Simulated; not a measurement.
# Cm, PBE: a self-consistent calculation at fixed positions

Program: an electronic-structure code (development build), plane waves with its own PAW datasets. The system is an isolated atom, molecule or cluster in a periodic box.

## Input

Lengths are in Å, energies in eV and positions fractional. Keys for the starting density, mixing and convergence are left out.

```yaml
crystal:
  lattice:
    - [8.755593, 0.0, 0.0]
    - [0.0, 9.388071, 0.0]
    - [0.0, 0.0, 9.208876]
  atoms:
    - { symbol: Cm, position: [0.195946, 0.793151, 0.177106] }
kpoints:
  mp_grid: { grid: [1, 1, 1], shift: [0.0, 0.0, 0.0] }
magnetization:
  spin_polarized: false
scf:
  occupations: { method: fermi_dirac }
  lower_state_search: "off"
hamiltonian:
  pseudopotentials: { kind: paw }
  xc: pbe
basis:
  ecutwfc: 420
```

## Result

- Free energy: -16187.1276 eV per cell, -16187.1276 eV per atom (its zero depends on the PAW datasets)
- Energy extrapolated to zero smearing: -16186.6493 eV per cell
- Valence electrons: 18
- k-points at the start of the run: 1
- Spin: not polarised

Electrons near each atom are the smooth valence density's integral over a sphere (radii in Å: Cm 1.40). The spheres may overlap, only waves up to 11 Å⁻¹ are summed, and the values aren't ionic charges.

| Atom | Electrons |
|---|---|
| Cm 1 | 15.43 |

Long-wave Fourier components of the smooth valence density, as its integral over the cell times exp(-iG·r), in electrons:

| h k l | d, Å | Re | Im |
|---|---|---|---|
| 0 1 0 | 9.388 | 4.42 | 15.9 |
| 0 0 1 | 9.209 | 7.28 | -14.8 |
| 1 0 0 | 8.756 | 5.43 | -15.4 |
| 0 1 1 | 6.574 | 15.0 | 2.84 |
| 0 1 -1 | 6.574 | -11.4 | 10.2 |
| 1 1 0 | 6.403 | 15.1 | 1.04 |
| 1 -1 0 | 6.403 | -12.4 | -8.69 |
| 1 0 1 | 6.345 | -10.5 | -10.8 |
| 1 0 -1 | 6.345 | 15.0 | -1.78 |
| 1 1 1 | 5.257 | 7.09 | -12.2 |
| 1 1 -1 | 5.257 | 5.36 | 13.1 |
| 1 -1 1 | 5.257 | -12.4 | 6.79 |
| 1 -1 -1 | 5.257 | 2.15 | -13.9 |
| 0 2 0 | 4.694 | -11.5 | 6.93 |

This state isn't known to be the ground state.
